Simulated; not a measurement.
# Cs2F4H2, a composed functional: a self-consistent calculation at fixed positions

Program: an electronic-structure code (development build), plane waves with its own PAW datasets. The cell is a known structure type with other elements put in, then strained and with its atoms displaced. It was generated, and needn't be a real material.

## Input

Lengths are in Å, energies in eV and positions fractional. Keys for the starting density, mixing and convergence are left out.

```yaml
crystal:
  lattice:
    - [6.13756, 0.012394, 0.014978]
    - [0.011104, 5.525432, -0.009922]
    - [0.008999, -0.006654, 3.68075]
  atoms:
    - { symbol: Cs, position: [0.990368, 0.276472, 0.990863] }
    - { symbol: Cs, position: [0.492501, 0.727089, 0.504976] }
    - { symbol: F, position: [0.329169, 0.500207, 0.020302] }
    - { symbol: F, position: [0.841183, 0.508198, 0.490904] }
    - { symbol: F, position: [0.637513, 0.992787, 0.987824] }
    - { symbol: F, position: [0.152432, 0.012773, 0.500826] }
    - { symbol: H, position: [0.522658, 0.1879, 0.989551] }
    - { symbol: H, position: [0.017805, 0.822376, 0.513485] }
kpoints:
  mp_grid: { grid: [3, 3, 5], shift: [0.5, 0.5, 0.5] }
magnetization:
  spin_polarized: false
scf:
  occupations: { method: fermi_dirac }
  lower_state_search: "off"
hamiltonian:
  pseudopotentials: { kind: paw }
  xc:
    exchange: { pbe: { weight: 1.0, kappa: 0.574, mu: 0.1203 } }
    correlation: pbe
basis:
  ecutwfc: 420
```

## Result

- Free energy: -14361.6945 eV per cell, -1795.2118 eV per atom (its zero depends on the PAW datasets)
- Energy extrapolated to zero smearing: -14361.6945 eV per cell
- Valence electrons: 48
- k-points at the start of the run: 23
- Spin: not polarised

Electrons near each atom are the smooth valence density's integral over a sphere (radii in Å: Cs 1.40, F 0.96, H 0.66). The spheres may overlap, only waves up to 11 Å⁻¹ are summed, and the values aren't ionic charges.

| Atom | Electrons |
|---|---|
| Cs 1 | 6.90 |
| Cs 2 | 6.90 |
| F 3 | 6.70 |
| F 4 | 6.70 |
| F 5 | 6.67 |
| F 6 | 6.65 |
| H 7 | 0.45 |
| H 8 | 0.41 |

Long-wave Fourier components of the smooth valence density, as its integral over the cell times exp(-iG·r), in electrons:

| h k l | d, Å | Re | Im |
|---|---|---|---|
| 1 0 0 | 6.138 | -0.05 | -0.54 |
| 0 1 0 | 5.525 | -1.61 | 0.13 |
| 1 1 0 | 4.115 | -1.11 | -9.25 |
| 1 -1 0 | 4.098 | -0.74 | 9.00 |
| 0 0 1 | 3.681 | -0.06 | -0.17 |
| 1 0 1 | 3.163 | -7.39 | -0.41 |
| 1 0 -1 | 3.150 | -6.08 | -0.42 |
| 2 0 0 | 3.069 | -0.91 | -0.39 |
| 0 1 -1 | 3.068 | -0.14 | -8.18 |
| 0 1 1 | 3.058 | 0.01 | -5.23 |
| 0 2 0 | 2.763 | 15.6 | -0.81 |
| 1 -1 1 | 2.747 | -2.63 | 16.7 |
| 1 1 1 | 2.744 | -1.34 | 16.7 |
| 1 1 -1 | 2.743 | -1.85 | 17.4 |

This state isn't known to be the ground state.
